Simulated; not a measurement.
# Rh4Pr2, PBE: a self-consistent calculation at fixed positions

Program: an electronic-structure code (development build), plane waves with its own PAW datasets. The cell is strained, with displaced atoms. It was generated, and needn't be a real material.

## Input

Lengths are in Å, energies in eV and positions fractional. Keys for the starting density, mixing and convergence are left out.

```yaml
crystal:
  lattice:
    - [-0.012617, 3.851687, 3.827739]
    - [3.724356, 0.0578, 3.757322]
    - [3.766214, 3.823129, 0.015941]
  atoms:
    - { symbol: Rh, position: [0.635155, 0.618169, 0.616597] }
    - { symbol: Rh, position: [0.121215, 0.62742, 0.625678] }
    - { symbol: Rh, position: [0.620695, 0.621213, 0.121536] }
    - { symbol: Rh, position: [0.618226, 0.11804, 0.633807] }
    - { symbol: Pr, position: [0.006191, 0.995637, 0.998793] }
    - { symbol: Pr, position: [0.245124, 0.254949, 0.247493] }
kpoints:
  mp_grid: { grid: [4, 4, 4], shift: [0.0, 0.5, 0.0] }
magnetization:
  spin_polarized: false
scf:
  occupations: { method: fermi_dirac }
  lower_state_search: "off"
hamiltonian:
  pseudopotentials: { kind: paw }
  xc: pbe
basis:
  ecutwfc: 420
```

## Result

- Free energy: -39484.1598 eV per cell, -6580.6933 eV per atom (its zero depends on the PAW datasets)
- Energy extrapolated to zero smearing: -39483.8120 eV per cell
- Valence electrons: 94
- k-points at the start of the run: 32
- Spin: not polarised

Electrons near each atom are the smooth valence density's integral over a sphere (radii in Å: Rh 1.40, Pr 1.40). The spheres may overlap, only waves up to 11 Å⁻¹ are summed, and the values aren't ionic charges.

| Atom | Electrons |
|---|---|
| Rh 1 | 16.38 |
| Rh 2 | 16.38 |
| Rh 3 | 16.38 |
| Rh 4 | 16.40 |
| Pr 5 | 10.56 |
| Pr 6 | 10.56 |

Long-wave Fourier components of the smooth valence density, as its integral over the cell times exp(-iG·r), in electrons:

| h k l | d, Å | Re | Im |
|---|---|---|---|
| 1 0 0 | 4.409 | -10.3 | 10.5 |
| 1 1 1 | 4.389 | -10.1 | -11.5 |
| 0 0 1 | 4.365 | -10.3 | 11.0 |
| 0 1 0 | 4.301 | -11.0 | 10.9 |
| 1 0 1 | 3.808 | -1.16 | -0.60 |
| 1 1 0 | 3.784 | -0.82 | -0.11 |
| 0 1 1 | 3.751 | 0.53 | 0.42 |
| 2 1 1 | 2.715 | 9.35 | 1.75 |
| 1 0 -1 | 2.683 | 9.12 | -0.65 |
| 1 1 2 | 2.683 | 9.30 | -1.82 |
| 1 -1 0 | 2.662 | 9.02 | -1.38 |
| 0 1 -1 | 2.654 | 9.07 | -1.30 |
| 1 2 1 | 2.645 | 8.98 | -0.59 |
| 2 1 2 | 2.308 | 16.0 | -14.2 |

This state isn't known to be the ground state.
